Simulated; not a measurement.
# Pd2Eu, PBEsol: a self-consistent calculation at fixed positions

Program: an electronic-structure code (development build), plane waves with its own PAW datasets. The cell is strained, with displaced atoms. It was generated, and needn't be a real material.

## Input

Lengths are in Å, energies in eV and positions fractional. Keys for the starting density, mixing and convergence are left out.

```yaml
crystal:
  lattice:
    - [0.028606, 4.095735, -0.010957]
    - [4.208038, 0.028606, 0.015382]
    - [2.100402, 2.074936, -4.846308]
  atoms:
    - { symbol: Pd, position: [0.72584, 0.259595, 0.526431] }
    - { symbol: Pd, position: [0.325341, 0.738826, 0.46653] }
    - { symbol: Eu, position: [0.033898, 0.043509, 0.983437] }
kpoints:
  mp_grid: { grid: [5, 5, 4], shift: [0.0, 0.0, 0.5] }
magnetization:
  spin_polarized: false
scf:
  occupations: { method: fermi_dirac, width: 0.0853 }
  lower_state_search: "off"
hamiltonian:
  pseudopotentials: { kind: paw }
  xc: pbesol
basis:
  ecutwfc: 420
```

## Result

- Free energy: -22471.1655 eV per cell, -7490.3885 eV per atom (its zero depends on the PAW datasets)
- Energy extrapolated to zero smearing: -22470.7669 eV per cell
- Valence electrons: 53
- k-points at the start of the run: 50
- Spin: not polarised

Electrons near each atom are the smooth valence density's integral over a sphere (radii in Å: Pd 1.40, Eu 1.40). The spheres may overlap, only waves up to 11 Å⁻¹ are summed, and the values aren't ionic charges.

| Atom | Electrons |
|---|---|
| Pd 1 | 17.13 |
| Pd 2 | 17.12 |
| Eu 3 | 14.66 |

Long-wave Fourier components of the smooth valence density, as its integral over the cell times exp(-iG·r), in electrons:

| h k l | d, Å | Re | Im |
|---|---|---|---|
| 0 0 1 | 4.848 | -16.8 | 0.72 |
| 0 1 0 | 3.870 | 9.41 | -3.14 |
| 0 1 1 | 3.849 | 18.3 | -1.76 |
| 1 0 1 | 3.780 | 14.7 | -1.70 |
| 1 0 0 | 3.765 | 2.86 | -1.07 |
| 1 1 1 | 2.955 | -13.8 | -0.53 |
| 1 -1 0 | 2.915 | -11.3 | 4.05 |
| 0 1 -1 | 2.572 | 5.20 | -3.00 |
| 0 1 2 | 2.554 | -0.38 | -0.94 |
| 1 0 2 | 2.544 | 9.45 | -0.19 |
| 1 0 -1 | 2.531 | 17.1 | -4.25 |
| 1 1 0 | 2.525 | 26.2 | -6.78 |
| 1 1 2 | 2.522 | 27.4 | -4.46 |
| 1 -1 1 | 2.508 | 27.2 | -1.45 |

This state isn't known to be the ground state.
